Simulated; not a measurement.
# Pt4Cd4Sr4, r2SCAN: a self-consistent calculation at fixed positions

Program: an electronic-structure code (development build), plane waves with its own PAW datasets. The cell matches entry 2240266 of the Crystallography Open Database, at 1.003 times its volume per atom.

## Input

Lengths are in Å, energies in eV and positions fractional. Keys for the starting density, mixing and convergence are left out.

```yaml
crystal:
  lattice:
    - [7.582, 0.0, 0.0]
    - [0.0, 4.481656, 0.0]
    - [0.0, 0.0, 8.646511]
  atoms:
    - { symbol: Pt, position: [0.27016, 0.25, 0.37717] }
    - { symbol: Pt, position: [0.22984, 0.75, 0.87717] }
    - { symbol: Pt, position: [0.77016, 0.25, 0.12283] }
    - { symbol: Pt, position: [0.72984, 0.75, 0.62283] }
    - { symbol: Cd, position: [0.14353, 0.25, 0.0655] }
    - { symbol: Cd, position: [0.35647, 0.75, 0.5655] }
    - { symbol: Cd, position: [0.64353, 0.25, 0.4345] }
    - { symbol: Cd, position: [0.85647, 0.75, 0.9345] }
    - { symbol: Sr, position: [0.02883, 0.25, 0.68094] }
    - { symbol: Sr, position: [0.47117, 0.75, 0.18094] }
    - { symbol: Sr, position: [0.52883, 0.25, 0.81906] }
    - { symbol: Sr, position: [0.97117, 0.75, 0.31906] }
kpoints:
  mp_grid: { grid: [3, 4, 2], shift: [0.5, 0.0, 0.5] }
magnetization:
  spin_polarized: false
scf:
  occupations: { method: fermi_dirac, width: 0.0645 }
  lower_state_search: "off"
hamiltonian:
  pseudopotentials: { kind: paw }
  xc: r2scan
basis:
  ecutwfc: 500
```

## Result

- Free energy: -97449.4022 eV per cell, -8120.7835 eV per atom (its zero depends on the PAW datasets)
- Energy extrapolated to zero smearing: -97449.3718 eV per cell
- Valence electrons: 192
- k-points at the start of the run: 6
- Spin: not polarised

Electrons near each atom are the smooth valence density's integral over a sphere (radii in Å: Pt 1.40, Cd 1.40, Sr 1.40). The spheres may overlap, only waves up to 11 Å⁻¹ are summed, and the values aren't ionic charges.

| Atom | Electrons |
|---|---|
| Pt 1 | 17.00 |
| Pt 2 | 17.00 |
| Pt 3 | 17.00 |
| Pt 4 | 17.00 |
| Cd 5 | 18.81 |
| Cd 6 | 18.81 |
| Cd 7 | 18.81 |
| Cd 8 | 18.81 |
| Sr 9 | 8.06 |
| Sr 10 | 8.06 |
| Sr 11 | 8.06 |
| Sr 12 | 8.06 |

Long-wave Fourier components of the smooth valence density, as its integral over the cell times exp(-iG·r), in electrons:

| h k l | d, Å | Re | Im |
|---|---|---|---|
| 1 0 1 | 5.701 | 33.2 | 0.00 |
| 1 0 -1 | 5.701 | 33.2 | 0.00 |
| 0 0 2 | 4.323 | 28.8 | 0.00 |
| 0 1 1 | 3.979 | -40.8 | 0.00 |
| 0 1 -1 | 3.979 | 40.8 | 0.00 |
| 2 0 0 | 3.791 | -43.3 | 0.00 |
| 1 0 2 | 3.756 | 13.3 | 0.00 |
| 1 0 -2 | 3.756 | -13.3 | 0.00 |
| 1 1 1 | 3.523 | -5.48 | 0.00 |
| 1 1 -1 | 3.523 | -5.48 | 0.00 |
| 1 -1 1 | 3.523 | 5.48 | 0.00 |
| 1 -1 -1 | 3.523 | 5.48 | 0.00 |
| 2 0 1 | 3.472 | -7.44 | 0.00 |
| 2 0 -1 | 3.472 | 7.44 | 0.00 |

This state isn't known to be the ground state.
